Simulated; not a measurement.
# Ni2Y2Ge4, r2SCAN: a self-consistent calculation at fixed positions

Program: an electronic-structure code (development build), plane waves with its own PAW datasets. The cell is a known structure type with other elements put in, then strained and with its atoms displaced. It was generated, and needn't be a real material.

## Input

Lengths are in Å, energies in eV and positions fractional. Keys for the starting density, mixing and convergence are left out.

```yaml
crystal:
  lattice:
    - [4.388027, 0.105671, 0.004583]
    - [2.06643, -4.675182, 0.060947]
    - [-0.007752, 0.082186, -6.939383]
  atoms:
    - { symbol: Ni, position: [0.784394, 0.43569, 0.750988] }
    - { symbol: Ni, position: [0.214447, 0.54345, 0.221331] }
    - { symbol: "Y", position: [0.080186, 0.876423, 0.74498] }
    - { symbol: "Y", position: [0.923548, 0.143686, 0.24554] }
    - { symbol: Ge, position: [0.35721, 0.289582, 0.963217] }
    - { symbol: Ge, position: [0.643839, 0.72585, 0.453692] }
    - { symbol: Ge, position: [0.610088, 0.717912, 0.073793] }
    - { symbol: Ge, position: [0.353032, 0.299548, 0.557476] }
kpoints:
  mp_grid: { grid: [5, 4, 3], shift: [0.5, 0.0, 0.0] }
magnetization:
  spin_polarized: false
scf:
  occupations: { method: methfessel_paxton, width: 0.0351 }
  lower_state_search: "off"
hamiltonian:
  pseudopotentials: { kind: paw }
  xc: r2scan
basis:
  ecutwfc: 500
```

## Result

- Free energy: -36624.7197 eV per cell, -4578.0900 eV per atom (its zero depends on the PAW datasets)
- Energy extrapolated to zero smearing: -36624.7197 eV per cell
- Valence electrons: 114
- k-points at the start of the run: 31
- Spin: not polarised

Electrons near each atom are the smooth valence density's integral over a sphere (radii in Å: Ni 1.38, Y 1.40, Ge 1.40). The spheres may overlap, only waves up to 11 Å⁻¹ are summed, and the values aren't ionic charges.

| Atom | Electrons |
|---|---|
| Ni 1 | 17.72 |
| Ni 2 | 17.96 |
| Y 3 | 8.90 |
| Y 4 | 8.92 |
| Ge 5 | 13.17 |
| Ge 6 | 12.98 |
| Ge 7 | 13.04 |
| Ge 8 | 12.97 |

Long-wave Fourier components of the smooth valence density, as its integral over the cell times exp(-iG·r), in electrons:

| h k l | d, Å | Re | Im |
|---|---|---|---|
| 0 0 1 | 6.938 | 2.80 | -1.69 |
| 0 1 0 | 4.723 | -30.4 | -2.11 |
| 1 0 0 | 4.056 | -10.3 | -1.87 |
| 0 1 -1 | 3.949 | -16.6 | -1.70 |
| 1 1 0 | 3.901 | -9.49 | -0.69 |
| 0 1 1 | 3.861 | 11.4 | -0.26 |
| 1 0 1 | 3.513 | -13.2 | -2.74 |
| 1 0 -1 | 3.490 | 11.5 | -5.98 |
| 0 0 2 | 3.469 | -8.09 | -10.6 |
| 1 1 -1 | 3.419 | -11.3 | -1.45 |
| 1 1 1 | 3.382 | 15.2 | 4.53 |
| 0 1 -2 | 2.829 | 9.49 | -4.86 |
| 0 1 2 | 2.764 | 12.9 | 6.29 |
| 1 0 2 | 2.646 | -36.6 | -0.95 |

This state isn't known to be the ground state.
